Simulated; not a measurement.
# N4H8RbCl2, a composed functional: a self-consistent calculation at fixed positions

Program: an electronic-structure code (development build), plane waves with its own PAW datasets. The cell is a known structure type with other elements put in, at an estimated volume. It was generated, and needn't be a real material.

## Input

Lengths are in Å, energies in eV and positions fractional. Keys for the starting density, mixing and convergence are left out.

```yaml
crystal:
  lattice:
    - [4.807107, 4.240631, 0.0]
    - [4.807107, -4.240631, 0.0]
    - [1.2139, 0.0, -4.377188]
  atoms:
    - { symbol: "N", position: [0.2477, 0.8489, 0.6113] }
    - { symbol: "N", position: [0.1511, 0.7523, 0.3887] }
    - { symbol: "N", position: [0.7523, 0.1511, 0.3887] }
    - { symbol: "N", position: [0.8489, 0.2477, 0.6113] }
    - { symbol: H, position: [0.33, 0.988, 0.48] }
    - { symbol: H, position: [0.012, 0.67, 0.52] }
    - { symbol: H, position: [0.67, 0.012, 0.52] }
    - { symbol: H, position: [0.988, 0.33, 0.48] }
    - { symbol: Rb, position: [0.0, 0.0, 0.0] }
    - { symbol: Cl, position: [0.283, 0.283, 0.0] }
    - { symbol: Cl, position: [0.717, 0.717, 0.0] }
    - { symbol: H, position: [0.367, 0.729, 0.703] }
    - { symbol: H, position: [0.271, 0.633, 0.297] }
    - { symbol: H, position: [0.633, 0.271, 0.297] }
    - { symbol: H, position: [0.729, 0.367, 0.703] }
kpoints:
  mp_grid: { grid: [3, 3, 4], shift: [0.5, 0.5, 0.5] }
magnetization:
  spin_polarized: false
scf:
  occupations: { method: fermi_dirac }
  lower_state_search: "off"
hamiltonian:
  pseudopotentials: { kind: paw }
  xc: { exchange: rpbe, correlation: lda }
basis:
  ecutwfc: 420
```

## Result

- Free energy: -7219.4616 eV per cell, -481.2974 eV per atom (its zero depends on the PAW datasets)
- Energy extrapolated to zero smearing: -7219.3482 eV per cell
- Valence electrons: 51
- k-points at the start of the run: 12
- Spin: not polarised

Electrons near each atom are the smooth valence density's integral over a sphere (radii in Å: N 1.02, H 0.66, Rb 1.40, Cl 1.28). The spheres may overlap, only waves up to 11 Å⁻¹ are summed, and the values aren't ionic charges.

| Atom | Electrons |
|---|---|
| N 1 | 5.21 |
| N 2 | 5.21 |
| N 3 | 5.21 |
| N 4 | 5.21 |
| H 5 | 0.83 |
| H 6 | 0.83 |
| H 7 | 0.83 |
| H 8 | 0.83 |
| Rb 9 | 7.79 |
| Cl 10 | 6.21 |
| Cl 11 | 6.21 |
| H 12 | 0.84 |
| H 13 | 0.84 |
| H 14 | 0.84 |
| H 15 | 0.84 |

Long-wave Fourier components of the smooth valence density, as its integral over the cell times exp(-iG·r), in electrons:

| h k l | d, Å | Re | Im |
|---|---|---|---|
| 0 1 0 | 6.256 | 9.82 | 0.00 |
| 1 0 0 | 6.256 | 9.82 | 0.00 |
| 1 1 0 | 4.632 | 11.6 | 0.00 |
| 0 0 1 | 4.377 | 0.28 | 0.00 |
| 1 -1 0 | 4.241 | -0.42 | 0.00 |
| 0 1 1 | 3.936 | 0.22 | 0.00 |
| 1 0 1 | 3.936 | 0.22 | 0.00 |
| 1 1 1 | 3.716 | -5.40 | 0.00 |
| 0 1 -1 | 3.316 | -0.99 | 0.00 |
| 1 0 -1 | 3.316 | -0.99 | 0.00 |
| 0 2 0 | 3.128 | -12.4 | 0.00 |
| 2 0 0 | 3.128 | -12.4 | 0.00 |
| 1 -1 1 | 3.046 | 21.6 | 0.00 |
| 1 -1 -1 | 3.046 | 21.6 | 0.00 |

This state isn't known to be the ground state.
